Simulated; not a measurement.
# Ni12C4, PBE: a self-consistent calculation at fixed positions

Program: an electronic-structure code (development build), plane waves with its own PAW datasets. The cell is disordered. It was generated, and needn't be a real material.

## Input

Lengths are in Å, energies in eV and positions fractional. Keys for the starting density, mixing and convergence are left out.

```yaml
crystal:
  lattice:
    - [4.738871, -0.88087, -1.019583]
    - [-0.217709, 4.614094, 0.406539]
    - [-0.484601, -0.404623, 5.162984]
  atoms:
    - { symbol: Ni, position: [0.822473, 0.217339, 0.71958] }
    - { symbol: Ni, position: [0.120202, 0.422256, 0.051796] }
    - { symbol: Ni, position: [0.347405, 0.022074, 0.290732] }
    - { symbol: Ni, position: [0.519978, 0.86167, 0.767649] }
    - { symbol: Ni, position: [0.329624, 0.583945, 0.43224] }
    - { symbol: Ni, position: [0.719964, 0.857283, 0.468771] }
    - { symbol: Ni, position: [0.168883, 0.04198, 0.696674] }
    - { symbol: Ni, position: [0.994729, 0.161139, 0.324151] }
    - { symbol: Ni, position: [0.550265, 0.609635, 0.097663] }
    - { symbol: Ni, position: [0.931429, 0.536538, 0.47334] }
    - { symbol: Ni, position: [0.837356, 0.643679, 0.816529] }
    - { symbol: Ni, position: [0.612353, 0.194485, 0.056214] }
    - { symbol: C, position: [0.037752, 0.023974, 0.981012] }
    - { symbol: C, position: [0.216879, 0.730013, 0.878936] }
    - { symbol: C, position: [0.299056, 0.474482, 0.751705] }
    - { symbol: C, position: [0.572636, 0.356093, 0.467063] }
kpoints:
  mp_grid: { grid: [4, 4, 4], shift: [0.0, 0.0, 0.5] }
magnetization:
  spin_polarized: false
scf:
  occupations: { method: fermi_dirac }
  lower_state_search: "off"
hamiltonian:
  pseudopotentials: { kind: paw }
  xc: pbe
basis:
  ecutwfc: 420
```

## Result

- Free energy: -71043.5761 eV per cell, -4440.2235 eV per atom (its zero depends on the PAW datasets)
- Energy extrapolated to zero smearing: -71043.4012 eV per cell
- Valence electrons: 232
- k-points at the start of the run: 32
- Spin: not polarised

Electrons near each atom are the smooth valence density's integral over a sphere (radii in Å: Ni 1.38, C 1.06). The spheres may overlap, only waves up to 11 Å⁻¹ are summed, and the values aren't ionic charges.

| Atom | Electrons |
|---|---|
| Ni 1 | 21.01 |
| Ni 2 | 20.86 |
| Ni 3 | 19.71 |
| Ni 4 | 21.08 |
| Ni 5 | 20.70 |
| Ni 6 | 20.69 |
| Ni 7 | 20.34 |
| Ni 8 | 20.27 |
| Ni 9 | 19.80 |
| Ni 10 | 20.35 |
| Ni 11 | 20.51 |
| Ni 12 | 19.33 |
| C 13 | 4.47 |
| C 14 | 5.09 |
| C 15 | 4.58 |
| C 16 | 4.60 |

Long-wave Fourier components of the smooth valence density, as its integral over the cell times exp(-iG·r), in electrons:

| h k l | d, Å | Re | Im |
|---|---|---|---|
| 0 0 1 | 4.983 | -11.7 | 4.45 |
| 1 0 0 | 4.581 | 2.13 | 10.8 |
| 0 1 0 | 4.493 | 0.69 | 0.63 |
| 1 0 -1 | 3.989 | 2.52 | -10.5 |
| 1 -1 0 | 3.697 | -8.12 | 25.1 |
| 0 1 -1 | 3.437 | 3.20 | -22.2 |
| 1 -1 -1 | 3.270 | -13.1 | -0.19 |
| 0 1 1 | 3.245 | -25.0 | -4.43 |
| 1 0 1 | 2.975 | -34.4 | 10.8 |
| 1 1 0 | 2.872 | -16.7 | -29.4 |
| 1 1 -1 | 2.760 | -4.09 | 9.63 |
| 1 -1 1 | 2.739 | 4.59 | -13.2 |
| 1 0 -2 | 2.511 | -3.03 | -3.17 |
| 0 0 2 | 2.492 | -3.20 | 9.52 |

This state isn't known to be the ground state.
